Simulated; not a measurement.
# La4Ag4, PBE: a self-consistent calculation at fixed positions

Program: an electronic-structure code (development build), plane waves with its own PAW datasets. The cell is a known structure type with other elements put in, at an estimated volume. It was generated, and needn't be a real material.

## Input

Lengths are in Å, energies in eV and positions fractional. Keys for the starting density, mixing and convergence are left out.

```yaml
crystal:
  lattice:
    - [5.889831, 0.0, 0.0]
    - [0.0, 5.889831, 0.0]
    - [0.0, 0.0, 8.330436]
  atoms:
    - { symbol: La, position: [0.974, 0.033, 0.25] }
    - { symbol: La, position: [0.026, 0.967, 0.75] }
    - { symbol: La, position: [0.474, 0.467, 0.75] }
    - { symbol: La, position: [0.526, 0.533, 0.25] }
    - { symbol: Ag, position: [0.5, 0.0, 0.0] }
    - { symbol: Ag, position: [0.5, 0.0, 0.5] }
    - { symbol: Ag, position: [0.0, 0.5, 0.0] }
    - { symbol: Ag, position: [0.0, 0.5, 0.5] }
kpoints:
  mp_grid: { grid: [3, 3, 2], shift: [0.0, 0.0, 0.0] }
magnetization:
  spin_polarized: false
scf:
  occupations: { method: fermi_dirac }
  lower_state_search: "off"
hamiltonian:
  pseudopotentials: { kind: paw }
  xc: pbe
basis:
  ecutwfc: 420
```

## Result

- Free energy: -55362.8967 eV per cell, -6920.3621 eV per atom (its zero depends on the PAW datasets)
- Energy extrapolated to zero smearing: -55362.7143 eV per cell
- Valence electrons: 120
- k-points at the start of the run: 8
- Spin: not polarised

Electrons near each atom are the smooth valence density's integral over a sphere (radii in Å: La 1.40, Ag 1.40). The spheres may overlap, only waves up to 11 Å⁻¹ are summed, and the values aren't ionic charges.

| Atom | Electrons |
|---|---|
| La 1 | 8.06 |
| La 2 | 8.06 |
| La 3 | 8.06 |
| La 4 | 8.06 |
| Ag 5 | 17.93 |
| Ag 6 | 17.93 |
| Ag 7 | 17.93 |
| Ag 8 | 17.93 |

Long-wave Fourier components of the smooth valence density, as the integral over the cell of the density times exp(-iG·r), in electrons:

| h k l | d, Å | Re | Im |
|---|---|---|---|
| 1 0 1 | 4.809 | 4.56 | 0.00 |
| 1 0 -1 | 4.809 | -4.56 | 0.00 |
| 0 0 2 | 4.165 | 36.7 | 0.00 |
| 1 1 0 | 4.165 | -37.6 | 0.00 |
| 1 -1 0 | 4.165 | -37.6 | 0.00 |
| 1 1 1 | 3.725 | -4.33 | 0.00 |
| 1 1 -1 | 3.725 | 4.33 | 0.00 |
| 1 -1 1 | 3.725 | 4.33 | 0.00 |
| 1 -1 -1 | 3.725 | -4.33 | 0.00 |
| 1 1 2 | 2.945 | -64.5 | 0.00 |
| 1 1 -2 | 2.945 | -64.5 | 0.00 |
| 1 -1 2 | 2.945 | -64.5 | 0.00 |
| 1 -1 -2 | 2.945 | -64.5 | 0.00 |
| 0 2 0 | 2.945 | 63.6 | 0.00 |

This state isn't known to be the ground state.
